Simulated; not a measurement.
# Cl6Se2Pt, a composed functional: a self-consistent calculation at fixed positions

Program: an electronic-structure code (development build), plane waves with its own PAW datasets. The cell is a known structure type with other elements put in, then strained and with its atoms displaced. It was generated, and needn't be a real material.

## Input

Lengths are in Å, energies in eV and positions fractional. Keys for the starting density, mixing and convergence are left out.

```yaml
crystal:
  lattice:
    - [4.457618, -0.000134, 0.00989]
    - [-0.540319, 6.964572, 0.010056]
    - [-1.17263, -2.132482, 7.999086]
  atoms:
    - { symbol: Cl, position: [0.373373, 0.994805, 0.254995] }
    - { symbol: Cl, position: [0.586563, 0.996353, 0.706479] }
    - { symbol: Cl, position: [0.277157, 0.311665, 0.090557] }
    - { symbol: Cl, position: [0.716223, 0.69534, 0.943079] }
    - { symbol: Se, position: [0.215225, 0.291752, 0.29] }
    - { symbol: Se, position: [0.804896, 0.723347, 0.702556] }
    - { symbol: Pt, position: [0.468654, 0.486172, 0.492057] }
    - { symbol: Cl, position: [0.164257, 0.368046, 0.641899] }
    - { symbol: Cl, position: [0.814627, 0.650178, 0.315271] }
kpoints:
  mp_grid: { grid: [4, 3, 3], shift: [0.5, 0.5, 0.5] }
magnetization:
  spin_polarized: false
scf:
  occupations: { method: fermi_dirac }
  lower_state_search: "off"
hamiltonian:
  pseudopotentials: { kind: paw }
  xc: { exchange: { rpw86: 0.87, rpbe: 0.13 }, correlation: pbe }
basis:
  ecutwfc: 420
```

## Result

- Free energy: -30150.0023 eV per cell, -3350.0003 eV per atom (its zero depends on the PAW datasets)
- Energy extrapolated to zero smearing: -30150.0021 eV per cell
- Valence electrons: 92
- k-points at the start of the run: 18
- Spin: not polarised

Electrons near each atom are the smooth valence density's integral over a sphere (radii in Å: Cl 1.28, Se 1.40, Pt 1.40). The spheres may overlap, only waves up to 11 Å⁻¹ are summed, and the values aren't ionic charges.

| Atom | Electrons |
|---|---|
| Cl 1 | 6.21 |
| Cl 2 | 6.18 |
| Cl 3 | 6.84 |
| Cl 4 | 6.21 |
| Se 5 | 16.67 |
| Se 6 | 15.19 |
| Pt 7 | 17.55 |
| Cl 8 | 6.30 |
| Cl 9 | 6.11 |

Long-wave Fourier components of the smooth valence density, as its integral over the cell times exp(-iG·r), in electrons:

| h k l | d, Å | Re | Im |
|---|---|---|---|
| 0 0 1 | 8.005 | -21.9 | -3.40 |
| 0 1 0 | 6.733 | -21.9 | -0.16 |
| 0 1 -1 | 5.958 | 39.1 | -0.30 |
| 0 1 1 | 4.605 | -7.83 | 4.08 |
| 1 0 0 | 4.386 | -11.6 | -3.88 |
| 1 0 -1 | 4.139 | 34.6 | 1.27 |
| 0 0 2 | 4.003 | -15.4 | -3.98 |
| 0 1 -2 | 3.908 | -16.3 | 0.91 |
| 1 -1 0 | 3.885 | 39.9 | 1.25 |
| 1 0 1 | 3.607 | -16.4 | 4.29 |
| 1 1 -1 | 3.564 | -0.52 | -5.47 |
| 1 -1 1 | 3.501 | -11.0 | -5.48 |
| 1 1 0 | 3.495 | -32.8 | 4.93 |
| 1 -1 -1 | 3.490 | -11.0 | 0.66 |

This state isn't known to be the ground state.
